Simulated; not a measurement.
# Au4Cd4, a composed functional: a self-consistent calculation at fixed positions

Program: an electronic-structure code (development build), plane waves with its own PAW datasets. The cell is a known structure type with other elements put in, then strained and with its atoms displaced. It was generated, and needn't be a real material.

## Input

Lengths are in Å, energies in eV and positions fractional. Keys for the starting density, mixing and convergence are left out.

```yaml
crystal:
  lattice:
    - [3.754584, 0.068603, -0.037154]
    - [0.068603, 3.920225, -0.010102]
    - [-0.117272, -0.031885, 12.852755]
  atoms:
    - { symbol: Au, position: [0.012463, 0.971015, 0.995164] }
    - { symbol: Au, position: [0.49379, 0.997827, 0.50488] }
    - { symbol: Au, position: [0.512251, 0.501992, 0.008825] }
    - { symbol: Au, position: [0.97402, 0.486607, 0.498268] }
    - { symbol: Cd, position: [0.241977, 0.240964, 0.153048] }
    - { symbol: Cd, position: [0.265809, 0.274553, 0.652389] }
    - { symbol: Cd, position: [0.75807, 0.769211, 0.350533] }
    - { symbol: Cd, position: [0.735544, 0.733681, 0.851138] }
kpoints:
  mp_grid: { grid: [5, 5, 2], shift: [0.5, 0.5, 0.5] }
magnetization:
  spin_polarized: false
scf:
  occupations: { method: fermi_dirac }
  lower_state_search: "off"
hamiltonian:
  pseudopotentials: { kind: paw }
  xc: { exchange: r2scan, correlation: pbe }
basis:
  ecutwfc: 500
```

## Result

- Free energy: -85712.0782 eV per cell, -10714.0098 eV per atom (its zero depends on the PAW datasets)
- Energy extrapolated to zero smearing: -85712.0344 eV per cell
- Valence electrons: 156
- k-points at the start of the run: 25
- Spin: not polarised

Electrons near each atom are the smooth valence density's integral over a sphere (radii in Å: Au 1.40, Cd 1.40). The spheres may overlap, only waves up to 11 Å⁻¹ are summed, and the values aren't ionic charges.

| Atom | Electrons |
|---|---|
| Au 1 | 18.22 |
| Au 2 | 18.23 |
| Au 3 | 18.20 |
| Au 4 | 18.25 |
| Cd 5 | 18.90 |
| Cd 6 | 18.98 |
| Cd 7 | 18.99 |
| Cd 8 | 18.99 |

Long-wave Fourier components of the smooth valence density, as its integral over the cell times exp(-iG·r), in electrons:

| h k l | d, Å | Re | Im |
|---|---|---|---|
| 0 0 1 | 12.851 | -0.03 | -0.19 |
| 0 0 2 | 6.425 | 44.6 | -1.00 |
| 0 0 3 | 4.284 | -0.20 | 0.14 |
| 0 1 0 | 3.918 | -1.41 | 1.76 |
| 0 1 -1 | 3.753 | -0.18 | 7.29 |
| 1 0 0 | 3.752 | -1.54 | 1.70 |
| 0 1 1 | 3.743 | -0.66 | 0.06 |
| 1 0 -1 | 3.620 | 0.09 | 1.29 |
| 1 0 1 | 3.584 | 0.33 | -4.56 |
| 0 1 -2 | 3.352 | 54.4 | 0.12 |
| 0 1 2 | 3.339 | -53.8 | 5.44 |
| 1 0 -2 | 3.267 | 53.7 | -0.58 |
| 1 0 2 | 3.214 | -52.6 | 5.96 |
| 0 0 4 | 3.213 | 4.50 | -0.20 |

This state isn't known to be the ground state.
